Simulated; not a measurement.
# Sc15Sn5B5, a composed functional: a self-consistent calculation at fixed positions

Program: an electronic-structure code (development build), plane waves with its own PAW datasets. The cell is a slab in vacuum. It was generated, and needn't be a real material.

## Input

Lengths are in Å, energies in eV and positions fractional. Keys for the starting density, mixing and convergence are left out.

```yaml
crystal:
  lattice:
    - [4.664748, 0.0, 0.0]
    - [-0.147721, 4.478245, 0.0]
    - [0.0, 0.0, 37.43710362]
  atoms:
    - { symbol: Sc, position: [0.487174, 0.511753, 0.28998035] }
    - { symbol: Sc, position: [0.556089, 0.570164, 0.4109981] }
    - { symbol: Sc, position: [0.565923, 0.582518, 0.53213322] }
    - { symbol: Sc, position: [0.583847, 0.569045, 0.65074347] }
    - { symbol: Sc, position: [0.560966, 0.618523, 0.77191155] }
    - { symbol: Sc, position: [0.988656, 0.54544, 0.22704748] }
    - { symbol: Sc, position: [0.993241, 0.522723, 0.34890204] }
    - { symbol: Sc, position: [0.029736, 0.545156, 0.46900904] }
    - { symbol: Sc, position: [0.04577, 0.568055, 0.5904247] }
    - { symbol: Sc, position: [0.096737, 0.567379, 0.70722228] }
    - { symbol: Sc, position: [0.480089, 0.980424, 0.22809971] }
    - { symbol: Sc, position: [0.548109, 0.029414, 0.35210294] }
    - { symbol: Sc, position: [0.516281, 0.060686, 0.47228711] }
    - { symbol: Sc, position: [0.537419, 0.079062, 0.59059029] }
    - { symbol: Sc, position: [0.577712, 0.070724, 0.71185322] }
    - { symbol: Sn, position: [0.990707, 0.001575, 0.2908493] }
    - { symbol: Sn, position: [0.007158, 0.01959, 0.40924331] }
    - { symbol: Sn, position: [0.059487, 0.056397, 0.53435344] }
    - { symbol: Sn, position: [0.056824, 0.087866, 0.65341142] }
    - { symbol: Sn, position: [0.080619, 0.10786, 0.77295252] }
    - { symbol: B, position: [0.506373, 0.506923, 0.23241474] }
    - { symbol: B, position: [0.505458, 0.517764, 0.34714966] }
    - { symbol: B, position: [0.542515, 0.566135, 0.46846162] }
    - { symbol: B, position: [0.561128, 0.608606, 0.59274861] }
    - { symbol: B, position: [0.575837, 0.577162, 0.71116433] }
kpoints:
  mp_grid: { grid: [4, 4, 1], shift: [0.5, 0.5, 0.0] }
magnetization:
  spin_polarized: false
scf:
  occupations: { method: fermi_dirac, width: 0.1053 }
  lower_state_search: "off"
hamiltonian:
  pseudopotentials: { kind: paw }
  xc:
    exchange: { pbe: { weight: 1.0, kappa: 0.785, mu: 0.1151 } }
    correlation: lda
efield:
  axis: 3
  dipole_correction: true
basis:
  ecutwfc: 420
```

## Result

- Free energy: -62643.8703 eV per cell, -2505.7548 eV per atom (its zero depends on the PAW datasets)
- Energy extrapolated to zero smearing: -62643.6637 eV per cell
- Valence electrons: 250
- k-points at the start of the run: 8
- Spin: not polarised

Electrons near each atom are the smooth valence density's integral over a sphere (radii in Å: Sc 1.40, Sn 1.40, B 1.15). The spheres may overlap, only waves up to 11 Å⁻¹ are summed, and the values aren't ionic charges.

| Atom | Electrons |
|---|---|
| Sc 1 | 9.83 |
| Sc 2 | 9.78 |
| Sc 3 | 9.69 |
| Sc 4 | 9.79 |
| Sc 5 | 9.47 |
| Sc 6 | 9.59 |
| Sc 7 | 9.71 |
| Sc 8 | 9.66 |
| Sc 9 | 9.69 |
| Sc 10 | 9.69 |
| Sc 11 | 9.70 |
| Sc 12 | 9.78 |
| Sc 13 | 9.73 |
| Sc 14 | 9.79 |
| Sc 15 | 9.76 |
| Sn 16 | 12.38 |
| Sn 17 | 12.44 |
| Sn 18 | 12.43 |
| Sn 19 | 12.43 |
| Sn 20 | 12.28 |
| B 21 | 2.95 |
| B 22 | 3.05 |
| B 23 | 3.07 |
| B 24 | 3.11 |
| B 25 | 3.06 |

Long-wave Fourier components of the smooth valence density, as its integral over the cell times exp(-iG·r), in electrons:

| h k l | d, Å | Re | Im |
|---|---|---|---|
| 0 0 1 | 37.437 | -125 | 0.89 |
| 0 0 2 | 18.719 | -40.0 | -0.68 |
| 0 0 3 | 12.479 | 26.3 | 0.41 |
| 0 0 4 | 9.359 | 29.9 | -0.65 |
| 0 0 5 | 7.487 | 2.57 | 0.82 |
| 0 0 6 | 6.239 | -20.9 | -1.53 |
| 0 0 7 | 5.348 | -11.7 | 2.51 |
| 0 0 8 | 4.680 | 3.13 | -1.21 |
| 1 0 0 | 4.662 | 0.92 | 3.28 |
| 1 0 1 | 4.627 | 3.96 | -2.96 |
| 1 0 -1 | 4.627 | -5.71 | -5.52 |
| 1 0 2 | 4.524 | -3.77 | 3.78 |
| 1 0 -2 | 4.524 | 3.98 | 0.14 |
| 0 1 0 | 4.478 | 1.35 | 5.24 |

This state isn't known to be the ground state.
